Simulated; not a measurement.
# Zn2Y, LDA: a self-consistent calculation at fixed positions

Program: an electronic-structure code (development build), plane waves with its own PAW datasets. The cell is a crystal's, with a point defect. It was generated, and needn't be a real material.

## Input

Lengths are in Å, energies in eV and positions fractional. Keys for the starting density, mixing and convergence are left out.

```yaml
crystal:
  lattice:
    - [7.080047, -0.013853, 0.023778]
    - [-0.006926, 3.53048, 0.003026]
    - [0.011889, 0.003026, 3.533143]
  atoms:
    - { symbol: Zn, position: [0.24269, 0.499496, 0.507235] }
    - { symbol: Zn, position: [0.758187, 0.50061, 0.554988] }
    - { symbol: "Y", position: [0.544231, 0.989739, 0.013079] }
kpoints:
  mp_grid: { grid: [3, 5, 5], shift: [0.0, 0.5, 0.0] }
magnetization:
  spin_polarized: false
scf:
  occupations: { method: fermi_dirac, width: 0.0833 }
  lower_state_search: "off"
hamiltonian:
  pseudopotentials: { kind: paw }
  xc: lda
basis:
  ecutwfc: 420
```

## Result

- Free energy: -10236.7044 eV per cell, -3412.2348 eV per atom (its zero depends on the PAW datasets)
- Energy extrapolated to zero smearing: -10236.6609 eV per cell
- Valence electrons: 35
- k-points at the start of the run: 38
- Spin: not polarised

Electrons near each atom are the smooth valence density's integral over a sphere (radii in Å: Zn 1.40, Y 1.40). The spheres may overlap, only waves up to 11 Å⁻¹ are summed, and the values aren't ionic charges.

| Atom | Electrons |
|---|---|
| Zn 1 | 10.93 |
| Zn 2 | 11.17 |
| Y 3 | 8.88 |

Long-wave Fourier components of the smooth valence density, as its integral over the cell times exp(-iG·r), in electrons:

| h k l | d, Å | Re | Im |
|---|---|---|---|
| 1 0 0 | 7.080 | -7.87 | 2.59 |
| 2 0 0 | 3.540 | -12.9 | -3.24 |
| 0 0 1 | 3.533 | -11.5 | 3.02 |
| 0 1 0 | 3.530 | -12.1 | 0.41 |
| 1 0 1 | 3.170 | -8.42 | 2.58 |
| 1 -1 0 | 3.164 | -5.84 | 1.84 |
| 1 1 0 | 3.155 | -6.13 | 1.16 |
| 1 0 -1 | 3.153 | -3.52 | 1.41 |
| 2 0 1 | 2.509 | 17.8 | -5.45 |
| 2 -1 0 | 2.505 | 18.4 | -2.49 |
| 0 1 1 | 2.499 | 18.7 | -2.97 |
| 0 1 -1 | 2.495 | 18.6 | 3.48 |
| 2 1 0 | 2.495 | 18.7 | -2.04 |
| 2 0 -1 | 2.492 | 18.4 | 0.95 |

This state isn't known to be the ground state.
